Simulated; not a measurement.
# Ag4Se2, PBE0: a self-consistent calculation at fixed positions

Program: an electronic-structure code (development build), plane waves with its own PAW datasets. The cell is a known structure type with other elements put in, then strained and with its atoms displaced. It was generated, and needn't be a real material.

## Input

Lengths are in Å, energies in eV and positions fractional. Keys for the starting density, mixing and convergence are left out.

```yaml
crystal:
  lattice:
    - [4.145438, 0.057368, 0.146014]
    - [0.093701, 6.9584, 0.032711]
    - [-1.106149, 0.01865, 8.087318]
  atoms:
    - { symbol: Ag, position: [0.536035, 0.012198, 0.479723] }
    - { symbol: Ag, position: [0.491814, 0.477793, 0.504257] }
    - { symbol: Se, position: [0.231597, 0.266995, 0.24072] }
    - { symbol: Se, position: [0.752535, 0.738147, 0.731531] }
    - { symbol: Ag, position: [0.872653, 0.38222, 0.847591] }
    - { symbol: Ag, position: [0.126885, 0.856552, 0.10339] }
kpoints:
  mp_grid: { grid: [3, 2, 1], shift: [0, 0, 0] }
magnetization:
  spin_polarized: false
scf:
  occupations: { method: cold, width: 0.0961 }
hamiltonian:
  pseudopotentials: { kind: paw }
  xc: pbe0
basis:
  ecutwfc: 420
```

## Result

The hybrid ran on the mesh above. Its free energy and density were then corrected to a 4×3×3 mesh, by adding the change that a PBE run showed between the two meshes.

- Free energy: -41310.2158 eV per cell, -6885.0360 eV per atom (its zero depends on the PAW datasets)
- Valence electrons: 108
- k-points at the start of the run: 4
- Spin: not polarised

Electrons near each atom are the smooth valence density's integral over a sphere (radii in Å: Ag 1.40, Se 1.40). The spheres may overlap, only waves up to 11 Å⁻¹ are summed, and the values aren't ionic charges.

| Atom | Electrons |
|---|---|
| Ag 1 | 17.79 |
| Ag 2 | 17.84 |
| Se 3 | 14.75 |
| Se 4 | 14.82 |
| Ag 5 | 17.79 |
| Ag 6 | 17.71 |

Long-wave Fourier components of the smooth valence density, as the integral over the cell of the density times exp(-iG·r), in electrons:

| h k l | d, Å | Re | Im |
|---|---|---|---|
| 0 0 1 | 8.121 | -12.0 | 1.93 |
| 0 1 0 | 6.956 | -4.66 | -1.81 |
| 0 1 1 | 5.304 | -10.2 | -13.2 |
| 0 1 -1 | 5.263 | 12.5 | 23.1 |
| 1 0 0 | 4.126 | -7.13 | 2.72 |
| 0 0 2 | 4.061 | 3.18 | -1.81 |
| 1 0 -1 | 3.838 | 81.7 | -9.26 |
| 1 1 0 | 3.593 | -9.99 | -6.62 |
| 1 0 1 | 3.537 | 3.37 | -4.45 |
| 0 1 2 | 3.519 | 28.5 | -10.1 |
| 1 -1 0 | 3.506 | 7.77 | -12.4 |
| 0 1 -2 | 3.495 | -13.2 | 16.7 |
| 0 2 0 | 3.478 | 1.89 | 29.8 |
| 1 1 -1 | 3.393 | -2.27 | -6.79 |

This state isn't known to be the ground state.
